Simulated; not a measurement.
# Ba2Bi2O6, a composed functional: a self-consistent calculation at fixed positions

Program: an electronic-structure code (development build), plane waves with its own PAW datasets. The cell is a slab in vacuum. It was generated, and needn't be a real material.

## Input

Lengths are in Å, energies in eV and positions fractional. Keys for the starting density, mixing and convergence are left out.

```yaml
crystal:
  lattice:
    - [6.058473, 0.0, 0.0]
    - [2.951341, -5.277601, 0.0]
    - [0.0, 0.0, 13.485343]
  atoms:
    - { symbol: Ba, position: [0.471917, 0.469567, 0.241257] }
    - { symbol: Ba, position: [0.788685, 0.800293, 0.057495] }
    - { symbol: Bi, position: [0.095094, 0.153278, 0.145838] }
    - { symbol: Bi, position: [0.803121, 0.820096, 0.335929] }
    - { symbol: O, position: [0.92718, 0.024708, 0.250474] }
    - { symbol: O, position: [0.819881, 0.299071, 0.036291] }
    - { symbol: O, position: [0.332807, 0.769244, 0.06738] }
    - { symbol: O, position: [0.328259, 0.25935, 0.048242] }
    - { symbol: O, position: [0.442268, 0.986283, 0.259958] }
    - { symbol: O, position: [0.942192, 0.518567, 0.224739] }
kpoints:
  mp_grid: { grid: [4, 4, 1], shift: [0.5, 0.5, 0.0] }
magnetization:
  spin_polarized: false
scf:
  occupations: { method: fermi_dirac }
  lower_state_search: "off"
hamiltonian:
  pseudopotentials: { kind: paw }
  xc: { exchange: r2scan, correlation: pbesol }
basis:
  ecutwfc: 500
```

## Result

- Free energy: -40218.6423 eV per cell, -4021.8642 eV per atom (its zero depends on the PAW datasets)
- Energy extrapolated to zero smearing: -40218.5823 eV per cell
- Valence electrons: 86
- k-points at the start of the run: 8
- Spin: not polarised

Electrons near each atom are the smooth valence density's integral over a sphere (radii in Å: Ba 1.40, Bi 1.40, O 0.95). The spheres may overlap, only waves up to 11 Å⁻¹ are summed, and the values aren't ionic charges.

| Atom | Electrons |
|---|---|
| Ba 1 | 7.32 |
| Ba 2 | 7.30 |
| Bi 3 | 12.85 |
| Bi 4 | 12.84 |
| O 5 | 5.74 |
| O 6 | 5.55 |
| O 7 | 5.48 |
| O 8 | 5.48 |
| O 9 | 5.60 |
| O 10 | 5.68 |

Long-wave Fourier components of the smooth valence density, as its integral over the cell times exp(-iG·r), in electrons:

| h k l | d, Å | Re | Im |
|---|---|---|---|
| 0 0 1 | 13.485 | 28.5 | -59.7 |
| 0 0 2 | 6.743 | -14.3 | -18.4 |
| 1 0 0 | 5.288 | 10.4 | 7.23 |
| 0 1 0 | 5.278 | 11.4 | 0.77 |
| 1 1 0 | 5.221 | -8.90 | -4.12 |
| 1 0 1 | 4.923 | 8.36 | -15.9 |
| 1 0 -1 | 4.923 | -2.25 | 0.80 |
| 0 1 1 | 4.915 | 2.28 | -19.9 |
| 0 1 -1 | 4.915 | -1.92 | -1.64 |
| 1 1 1 | 4.869 | 0.55 | -4.99 |
| 1 1 -1 | 4.869 | 4.89 | -18.2 |
| 0 0 3 | 4.495 | 10.6 | -1.45 |
| 1 0 2 | 4.161 | -17.6 | -8.11 |
| 1 0 -2 | 4.161 | 10.0 | 1.92 |

This state isn't known to be the ground state.
